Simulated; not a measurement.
# Sb2Te2SeP, a composed functional: a self-consistent calculation at fixed positions

Program: an electronic-structure code (development build), plane waves with its own PAW datasets. The cell is a crystal's, with a point defect. It was generated, and needn't be a real material.

## Input

Lengths are in Å, energies in eV and positions fractional. Keys for the starting density, mixing and convergence are left out.

```yaml
crystal:
  lattice:
    - [2.22215, 3.831931, 0.00496]
    - [-2.199428, 3.818812, 0.017548]
    - [-0.037567, -2.519284, 10.465506]
  atoms:
    - { symbol: Sb, position: [0.360339, 0.386244, 0.155229] }
    - { symbol: Sb, position: [0.64264, 0.562414, 0.804892] }
    - { symbol: Te, position: [0.765711, 0.728477, 0.334128] }
    - { symbol: Te, position: [0.234512, 0.146073, 0.642204] }
    - { symbol: Se, position: [0.956503, 0.00638, 0.998167] }
    - { symbol: P, position: [0.648854, 0.495694, 0.04725] }
kpoints:
  mp_grid: { grid: [5, 5, 2], shift: [0.0, 0.0, 0.0] }
magnetization:
  spin_polarized: false
scf:
  occupations: { method: fermi_dirac, width: 0.1167 }
  lower_state_search: "off"
hamiltonian:
  pseudopotentials: { kind: paw }
  xc:
    exchange: { pbe: { weight: 1.0, kappa: 0.674, mu: 0.2553 } }
    correlation: pbe
total_charge: 1
basis:
  ecutwfc: 420
```

## Result

- Free energy: -33284.7530 eV per cell, -5547.4588 eV per atom (its zero depends on the PAW datasets)
- Energy extrapolated to zero smearing: -33284.6679 eV per cell
- Valence electrons: 82
- k-points at the start of the run: 26
- Spin: not polarised

Electrons near each atom are the smooth valence density's integral over a sphere (radii in Å: Sb 1.40, Te 1.40, Se 1.40, P 1.39). The spheres may overlap, only waves up to 11 Å⁻¹ are summed, and the values aren't ionic charges.

| Atom | Electrons |
|---|---|
| Sb 1 | 13.18 |
| Sb 2 | 12.85 |
| Te 3 | 13.85 |
| Te 4 | 13.87 |
| Se 5 | 15.43 |
| P 6 | 5.49 |

Long-wave Fourier components of the smooth valence density, as its integral over the cell times exp(-iG·r), in electrons:

| h k l | d, Å | Re | Im |
|---|---|---|---|
| 0 0 1 | 10.473 | 15.3 | -0.86 |
| 0 0 2 | 5.236 | -6.33 | -6.58 |
| 1 0 0 | 3.809 | -0.70 | 5.55 |
| 1 1 -1 | 3.795 | 2.19 | 2.41 |
| 0 1 0 | 3.794 | -2.49 | -1.28 |
| 1 0 -1 | 3.730 | -1.22 | 5.05 |
| 1 1 0 | 3.722 | -2.91 | -6.67 |
| 0 1 -1 | 3.704 | -8.07 | -7.84 |
| 0 0 3 | 3.491 | 15.2 | -4.06 |
| 1 0 1 | 3.446 | 7.45 | 4.50 |
| 0 1 1 | 3.445 | 5.69 | 1.74 |
| 1 1 -2 | 3.431 | 9.97 | 6.73 |
| 1 0 -2 | 3.278 | 45.0 | -3.92 |
| 1 1 1 | 3.276 | 43.6 | 13.1 |

This state isn't known to be the ground state.
